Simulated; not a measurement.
# Sr3Fe3O6, BLYP: a self-consistent calculation at fixed positions

Program: an electronic-structure code (development build), plane waves with its own PAW datasets. The cell is a slab in vacuum. It was generated, and needn't be a real material.

## Input

Lengths are in Å, energies in eV and positions fractional. Keys for the starting density, mixing and convergence are left out.

```yaml
crystal:
  lattice:
    - [3.486948, 0.0, 0.0]
    - [-0.135938, -3.953559, 0.0]
    - [0.0, 0.0, 26.95586669]
  atoms:
    - { symbol: Sr, position: [0.44827, 0.515129, 0.40102947] }
    - { symbol: Sr, position: [0.5288, 0.518371, 0.54218266] }
    - { symbol: Sr, position: [0.569505, 0.581709, 0.67900521] }
    - { symbol: Fe, position: [0.017233, 0.974838, 0.32030305] }
    - { symbol: Fe, position: [0.026641, 0.037047, 0.4575537] }
    - { symbol: Fe, position: [0.026191, 0.100609, 0.60935054] }
    - { symbol: O, position: [0.025469, 0.98318, 0.39865914] }
    - { symbol: O, position: [0.980668, 0.996436, 0.53919851] }
    - { symbol: O, position: [0.0478, 0.108472, 0.68466976] }
    - { symbol: O, position: [0.927256, 0.513913, 0.31533024] }
    - { symbol: O, position: [0.013782, 0.574354, 0.47495026] }
    - { symbol: O, position: [0.991752, 0.547882, 0.61032401] }
kpoints:
  mp_grid: { grid: [5, 5, 1], shift: [0.5, 0.0, 0.0] }
magnetization:
  spin_polarized: false
scf:
  occupations: { method: fermi_dirac }
  lower_state_search: "off"
hamiltonian:
  pseudopotentials: { kind: paw }
  xc: blyp
efield:
  axis: 3
  dipole_correction: true
basis:
  ecutwfc: 420
```

## Result

- Free energy: -27553.4840 eV per cell, -2296.1237 eV per atom (its zero depends on the PAW datasets)
- Energy extrapolated to zero smearing: -27553.1724 eV per cell
- Valence electrons: 114
- k-points at the start of the run: 13
- Spin: not polarised

Electrons near each atom are the smooth valence density's integral over a sphere (radii in Å: Sr 1.40, Fe 1.40, O 0.95). The spheres may overlap, only waves up to 11 Å⁻¹ are summed, and the values aren't ionic charges.

| Atom | Electrons |
|---|---|
| Sr 1 | 8.17 |
| Sr 2 | 8.19 |
| Sr 3 | 8.13 |
| Fe 4 | 15.50 |
| Fe 5 | 16.88 |
| Fe 6 | 16.25 |
| O 7 | 5.85 |
| O 8 | 5.64 |
| O 9 | 5.59 |
| O 10 | 5.53 |
| O 11 | 5.67 |
| O 12 | 5.74 |

Long-wave Fourier components of the smooth valence density, as its integral over the cell times exp(-iG·r), in electrons:

| h k l | d, Å | Re | Im |
|---|---|---|---|
| 0 0 1 | 26.956 | -82.2 | -1.96 |
| 0 0 2 | 13.478 | 17.5 | 0.26 |
| 0 0 3 | 8.985 | 22.7 | 2.98 |
| 0 0 4 | 6.739 | -16.7 | -1.51 |
| 0 0 5 | 5.391 | -6.43 | -7.31 |
| 0 0 6 | 4.493 | 9.44 | 17.6 |
| 0 1 0 | 3.954 | 17.9 | -2.74 |
| 0 1 1 | 3.912 | -6.32 | -4.00 |
| 0 1 -1 | 3.912 | -19.4 | 9.22 |
| 0 0 7 | 3.851 | 8.88 | -19.9 |
| 0 1 2 | 3.794 | -5.38 | 4.82 |
| 0 1 -2 | 3.794 | 10.2 | -8.12 |
| 0 1 3 | 3.619 | 7.95 | -1.86 |
| 0 1 -3 | 3.619 | 0.83 | 0.00 |

This state isn't known to be the ground state.
